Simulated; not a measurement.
# ISnNa2S4, PBE: a self-consistent calculation at fixed positions

Program: an electronic-structure code (development build), plane waves with its own PAW datasets. The cell is a known structure type with other elements put in, at an estimated volume. It was generated, and needn't be a real material.

## Input

Lengths are in Å, energies in eV and positions fractional. Keys for the starting density, mixing and convergence are left out.

```yaml
crystal:
  lattice:
    - [4.786615, 4.858295, 0.0]
    - [4.786615, -4.858295, 0.0]
    - [4.793937, 0.0, -4.822476]
  atoms:
    - { symbol: I, position: [0.0054, 0.9946, 0.5] }
    - { symbol: Sn, position: [0.25505, 0.74495, 0.0] }
    - { symbol: Na, position: [0.7966, 0.2034, 0.0] }
    - { symbol: Na, position: [0.5373, 0.4627, 0.5] }
    - { symbol: S, position: [0.6156, 0.8502, 0.9741] }
    - { symbol: S, position: [0.1498, 0.3844, 0.0259] }
    - { symbol: S, position: [0.3335, 0.0803, 0.5618] }
    - { symbol: S, position: [0.9197, 0.6665, 0.4382] }
kpoints:
  mp_grid: { grid: [3, 3, 4], shift: [0.0, 0.0, 0.5] }
magnetization:
  spin_polarized: false
scf:
  occupations: { method: fermi_dirac }
  lower_state_search: "off"
hamiltonian:
  pseudopotentials: { kind: paw }
  xc: pbe
total_charge: 1
basis:
  ecutwfc: 420
```

## Result

- Free energy: -20124.2427 eV per cell, -2515.5303 eV per atom (its zero depends on the PAW datasets)
- Energy extrapolated to zero smearing: -20124.1503 eV per cell
- Valence electrons: 72
- k-points at the start of the run: 12
- Spin: not polarised

Electrons near each atom are the smooth valence density's integral over a sphere (radii in Å: I 1.40, Sn 1.40, Na 1.40, S 1.32). The spheres may overlap, only waves up to 11 Å⁻¹ are summed, and the values aren't ionic charges.

| Atom | Electrons |
|---|---|
| I 1 | 14.93 |
| Sn 2 | 12.23 |
| Na 3 | 8.15 |
| Na 4 | 8.25 |
| S 5 | 5.24 |
| S 6 | 5.24 |
| S 7 | 5.24 |
| S 8 | 5.24 |

Long-wave Fourier components of the smooth valence density, as its integral over the cell times exp(-iG·r), in electrons:

| h k l | d, Å | Re | Im |
|---|---|---|---|
| 0 1 1 | 5.571 | -5.51 | 7.73 |
| 1 0 1 | 5.571 | -5.51 | -7.73 |
| 0 1 0 | 5.565 | 9.26 | 5.01 |
| 1 0 0 | 5.565 | 9.26 | -5.01 |
| 1 -1 0 | 4.858 | 3.63 | 0.51 |
| 0 0 1 | 4.822 | -2.11 | 0.00 |
| 1 1 1 | 4.787 | -2.15 | 0.00 |
| 1 -1 1 | 3.423 | -31.2 | 20.5 |
| 1 -1 -1 | 3.423 | -31.2 | 20.5 |
| 0 2 1 | 3.410 | -32.5 | 3.91 |
| 2 0 1 | 3.410 | -32.5 | -3.91 |
| 1 1 2 | 3.400 | 22.2 | 0.00 |
| 1 1 0 | 3.395 | 22.2 | 0.00 |
| 1 -2 -1 | 2.924 | -8.49 | -1.19 |

This state isn't known to be the ground state.
